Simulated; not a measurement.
# Hg2La2Cs2Se6, PBE: a self-consistent calculation at fixed positions

Program: an electronic-structure code (development build), plane waves with its own PAW datasets. The cell is strained, with displaced atoms. It was generated, and needn't be a real material.

## Input

Lengths are in Å, energies in eV and positions fractional. Keys for the starting density, mixing and convergence are left out.

```yaml
crystal:
  lattice:
    - [4.25514, 0.004002, 0.011523]
    - [2.120418, -7.586472, 0.00024]
    - [-0.029868, -0.008008, -11.037525]
  atoms:
    - { symbol: Hg, position: [0.447232, 0.093982, 0.770326] }
    - { symbol: Hg, position: [0.511008, 0.948432, 0.257975] }
    - { symbol: La, position: [0.984954, 0.018054, 0.992784] }
    - { symbol: La, position: [0.949583, 0.012916, 0.504473] }
    - { symbol: Cs, position: [0.777639, 0.521193, 0.759808] }
    - { symbol: Cs, position: [0.279807, 0.441036, 0.242922] }
    - { symbol: Se, position: [0.314327, 0.238994, 0.952736] }
    - { symbol: Se, position: [0.593599, 0.798386, 0.425949] }
    - { symbol: Se, position: [0.68182, 0.728356, 0.054004] }
    - { symbol: Se, position: [0.421055, 0.271467, 0.567019] }
    - { symbol: Se, position: [0.046418, 0.863653, 0.754951] }
    - { symbol: Se, position: [0.965915, 0.122402, 0.254949] }
kpoints:
  mp_grid: { grid: [5, 3, 2], shift: [0.5, 0.0, 0.5] }
magnetization:
  spin_polarized: false
scf:
  occupations: { method: fermi_dirac }
  lower_state_search: "off"
hamiltonian:
  pseudopotentials: { kind: paw }
  xc: pbe
basis:
  ecutwfc: 420
```

## Result

- Free energy: -84293.7727 eV per cell, -7024.4811 eV per atom (its zero depends on the PAW datasets)
- Energy extrapolated to zero smearing: -84293.7727 eV per cell
- Valence electrons: 176
- k-points at the start of the run: 15
- Spin: not polarised

Electrons near each atom are the smooth valence density's integral over a sphere (radii in Å: Hg 1.40, La 1.40, Cs 1.40, Se 1.40). The spheres may overlap, only waves up to 11 Å⁻¹ are summed, and the values aren't ionic charges.

| Atom | Electrons |
|---|---|
| Hg 1 | 18.80 |
| Hg 2 | 19.05 |
| La 3 | 8.36 |
| La 4 | 8.35 |
| Cs 5 | 6.72 |
| Cs 6 | 6.72 |
| Se 7 | 15.43 |
| Se 8 | 15.57 |
| Se 9 | 14.98 |
| Se 10 | 15.12 |
| Se 11 | 15.12 |
| Se 12 | 15.37 |

Long-wave Fourier components of the smooth valence density, as its integral over the cell times exp(-iG·r), in electrons:

| h k l | d, Å | Re | Im |
|---|---|---|---|
| 0 0 1 | 11.037 | 3.80 | -0.67 |
| 0 1 0 | 7.588 | 58.6 | -7.45 |
| 0 1 1 | 6.257 | 9.52 | -5.27 |
| 0 1 -1 | 6.249 | -15.0 | 4.05 |
| 0 0 2 | 5.519 | -17.8 | 8.02 |
| 0 1 2 | 4.466 | -25.0 | 13.0 |
| 0 1 -2 | 4.460 | -19.2 | -11.4 |
| 1 0 0 | 4.099 | -25.4 | -1.41 |
| 1 1 0 | 4.095 | -35.6 | 2.94 |
| 1 0 -1 | 3.850 | -6.97 | -6.16 |
| 1 1 -1 | 3.845 | 14.4 | -9.08 |
| 1 0 1 | 3.836 | 24.9 | -0.01 |
| 1 1 1 | 3.833 | -33.5 | -3.97 |
| 0 2 0 | 3.794 | -12.3 | 0.15 |

This state isn't known to be the ground state.
